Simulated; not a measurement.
# C2, PBE: a self-consistent calculation at fixed positions

Program: an electronic-structure code (development build), plane waves with its own PAW datasets. The cell is a known structure type with other elements put in, at an estimated volume. It was generated, and needn't be a real material.

## Input

Lengths are in Å, energies in eV and positions fractional. Keys for the starting density, mixing and convergence are left out.

```yaml
crystal:
  lattice:
    - [2.266483, 0.0, 0.0]
    - [-1.133241, 1.962833, 0.0]
    - [0.0, 0.0, 3.604556]
  atoms:
    - { symbol: C, position: [0.33333, 0.66667, 0.25] }
    - { symbol: C, position: [0.66666, 0.33333, 0.75] }
kpoints:
  mp_grid: { grid: [9, 9, 5], shift: [0.0, 0.0, 0.5] }
magnetization:
  spin_polarized: false
scf:
  occupations: { method: fermi_dirac, width: 0.0238 }
  lower_state_search: "off"
hamiltonian:
  pseudopotentials: { kind: paw }
  xc: pbe
basis:
  ecutwfc: 420
```

## Result

- Free energy: -492.7722 eV per cell, -246.3861 eV per atom (its zero depends on the PAW datasets)
- Energy extrapolated to zero smearing: -492.7712 eV per cell
- Valence electrons: 8
- k-points at the start of the run: 36
- Spin: not polarised

Electrons near each atom are the smooth valence density's integral over a sphere (radii in Å: C 1.06). The spheres may overlap, only waves up to 11 Å⁻¹ are summed, and the values aren't ionic charges.

| Atom | Electrons |
|---|---|
| C 1 | 3.22 |
| C 2 | 3.22 |

Long-wave Fourier components of the smooth valence density, as its integral over the cell times exp(-iG·r), in electrons:

| h k l | d, Å | Re | Im |
|---|---|---|---|
| 0 1 0 | 1.963 | -1.00 | 0.00 |
| 1 0 0 | 1.963 | -1.00 | 0.00 |
| 1 -1 0 | 1.963 | -1.00 | 0.00 |
| 0 0 2 | 1.802 | -1.56 | 0.00 |
| 0 1 1 | 1.724 | 1.19 | 0.00 |
| 0 1 -1 | 1.724 | -1.19 | 0.00 |
| 1 0 1 | 1.724 | -1.19 | 0.00 |
| 1 0 -1 | 1.724 | 1.19 | 0.00 |
| 1 -1 1 | 1.724 | 1.19 | 0.00 |
| 1 -1 -1 | 1.724 | -1.19 | 0.00 |
| 0 1 2 | 1.327 | 0.21 | 0.00 |
| 0 1 -2 | 1.327 | 0.21 | 0.00 |
| 1 0 2 | 1.327 | 0.21 | 0.00 |
| 1 0 -2 | 1.327 | 0.21 | 0.00 |

This state isn't known to be the ground state.
